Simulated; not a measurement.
# Au6Ge2Sr2, a composed functional: a self-consistent calculation at fixed positions

Program: an electronic-structure code (development build), plane waves with its own PAW datasets. The cell matches entry 4117646 of the Crystallography Open Database, at 1.031 times its volume per atom.

## Input

Lengths are in Å, energies in eV and positions fractional. Keys for the starting density, mixing and convergence are left out.

```yaml
crystal:
  lattice:
    - [6.32872449, 0.0, 0.0]
    - [0.0, 6.32872449, 0.0]
    - [0.0, 0.0, 5.56529267]
  atoms:
    - { symbol: Au, position: [0.0, 0.5, 0.5] }
    - { symbol: Au, position: [0.0, 0.0, 0.5] }
    - { symbol: Au, position: [0.5, 0.0, 0.5] }
    - { symbol: Au, position: [0.5, 0.5, 0.5] }
    - { symbol: Au, position: [0.25, 0.25, 0.82043] }
    - { symbol: Au, position: [0.75, 0.75, 0.17957] }
    - { symbol: Ge, position: [0.25, 0.25, 0.2665] }
    - { symbol: Ge, position: [0.75, 0.75, 0.7335] }
    - { symbol: Sr, position: [0.25, 0.75, 0.0] }
    - { symbol: Sr, position: [0.75, 0.25, 0.0] }
kpoints:
  mp_grid: { grid: [3, 3, 3], shift: [0.0, 0.0, 0.0] }
magnetization:
  spin_polarized: false
scf:
  occupations: { method: fermi_dirac }
  lower_state_search: "off"
hamiltonian:
  pseudopotentials: { kind: paw }
  xc: { exchange: { rpw86: 0.89, rpbe: 0.11 }, correlation: lda }
basis:
  ecutwfc: 420
```

## Result

- Free energy: -95854.8103 eV per cell, -9585.4810 eV per atom (its zero depends on the PAW datasets)
- Energy extrapolated to zero smearing: -95854.7347 eV per cell
- Valence electrons: 162
- k-points at the start of the run: 6
- Spin: not polarised

Electrons near each atom are the smooth valence density's integral over a sphere (radii in Å: Au 1.40, Ge 1.40, Sr 1.40). The spheres may overlap, only waves up to 11 Å⁻¹ are summed, and the values aren't ionic charges.

| Atom | Electrons |
|---|---|
| Au 1 | 17.94 |
| Au 2 | 17.94 |
| Au 3 | 17.94 |
| Au 4 | 17.94 |
| Au 5 | 17.99 |
| Au 6 | 17.99 |
| Ge 7 | 13.22 |
| Ge 8 | 13.22 |
| Sr 9 | 7.99 |
| Sr 10 | 7.99 |

Long-wave Fourier components of the smooth valence density, as its integral over the cell times exp(-iG·r), in electrons:

| h k l | d, Å | Re | Im |
|---|---|---|---|
| 0 0 1 | 5.565 | -38.9 | 0.00 |
| 1 1 0 | 4.475 | -40.2 | 0.00 |
| 1 -1 0 | 4.475 | 40.2 | 0.00 |
| 0 1 1 | 4.179 | 3.97 | 0.00 |
| 0 1 -1 | 4.179 | -3.97 | 0.00 |
| 1 0 1 | 4.179 | 3.97 | 0.00 |
| 1 0 -1 | 4.179 | -3.97 | 0.00 |
| 1 1 1 | 3.487 | 1.46 | 0.00 |
| 1 1 -1 | 3.487 | 1.46 | 0.00 |
| 1 -1 1 | 3.487 | -1.46 | 0.00 |
| 1 -1 -1 | 3.487 | -1.46 | 0.00 |
| 0 2 0 | 3.164 | -5.09 | 0.00 |
| 2 0 0 | 3.164 | -5.09 | 0.00 |
| 0 0 2 | 2.783 | 20.2 | 0.00 |

This state isn't known to be the ground state.
